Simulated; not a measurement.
# CeB6, PBE: a self-consistent calculation at fixed positions

Program: an electronic-structure code (development build), plane waves with its own PAW datasets. The cell matches entry 2104216 of the Crystallography Open Database, at 0.994 times its volume per atom.

## Input

Lengths are in Å, energies in eV and positions fractional. Keys for the starting density, mixing and convergence are left out.

```yaml
crystal:
  lattice:
    - [4.14041005, 0.0, 0.0]
    - [0.0, 4.14041005, 0.0]
    - [0.0, 0.0, 4.14041005]
  atoms:
    - { symbol: Ce, position: [0.5, 0.5, 0.5] }
    - { symbol: B, position: [0.0, 0.0, 0.3019] }
    - { symbol: B, position: [0.0, 0.0, 0.6981] }
    - { symbol: B, position: [0.3019, 0.0, 0.0] }
    - { symbol: B, position: [0.6981, 0.0, 0.0] }
    - { symbol: B, position: [0.0, 0.3019, 0.0] }
    - { symbol: B, position: [0.0, 0.6981, 0.0] }
kpoints:
  mp_grid: { grid: [4, 4, 4], shift: [0.5, 0.5, 0.5] }
magnetization:
  spin_polarized: true
scf:
  occupations: { method: cold, width: 0.0473 }
hamiltonian:
  pseudopotentials: { kind: paw }
  xc: pbe
basis:
  ecutwfc: 420
```

## Result

- Free energy: -7514.6911 eV per cell, -1073.5273 eV per atom (its zero depends on the PAW datasets)
- Energy extrapolated to zero smearing: -7514.6901 eV per cell
- Valence electrons: 30
- k-points at the start of the run: 4
- Spin: collinear
- Total spin moment of the cell: about 1.2 μB

Electrons near each atom are the smooth valence density's integral over a sphere (radii in Å: Ce 1.40, B 1.15). The spheres may overlap, only waves up to 11 Å⁻¹ are summed, and the values aren't ionic charges. The spin moments are the program's own, from other spheres that don't overlap.

| Atom | Electrons | Spin moment, μB |
|---|---|---|
| Ce 1 | 9.29 | 0.96 |
| B 2 | 3.58 | 0.00 |
| B 3 | 3.58 | 0.00 |
| B 4 | 3.58 | 0.00 |
| B 5 | 3.58 | 0.00 |
| B 6 | 3.58 | 0.00 |
| B 7 | 3.58 | 0.00 |

Long-wave Fourier components of the smooth valence density, as its integral over the cell times exp(-iG·r), in electrons:

| h k l | d, Å | Re | Im |
|---|---|---|---|
| 0 0 1 | 4.140 | -0.14 | 0.00 |
| 0 1 0 | 4.140 | -0.14 | 0.00 |
| 1 0 0 | 4.140 | -0.14 | 0.00 |
| 0 1 1 | 2.928 | 5.33 | 0.00 |
| 0 1 -1 | 2.928 | 5.33 | 0.00 |
| 1 0 1 | 2.928 | 5.33 | 0.00 |
| 1 0 -1 | 2.928 | 5.33 | 0.00 |
| 1 1 0 | 2.928 | 5.33 | 0.00 |
| 1 -1 0 | 2.928 | 5.33 | 0.00 |
| 1 1 1 | 2.390 | -4.72 | 0.00 |
| 1 1 -1 | 2.390 | -4.72 | 0.00 |
| 1 -1 1 | 2.390 | -4.72 | 0.00 |
| 1 -1 -1 | 2.390 | -4.72 | 0.00 |
| 0 0 2 | 2.070 | 3.33 | 0.00 |

This state isn't known to be the ground state. An open f shell has many self-consistent states, and a run often ends in a higher one.
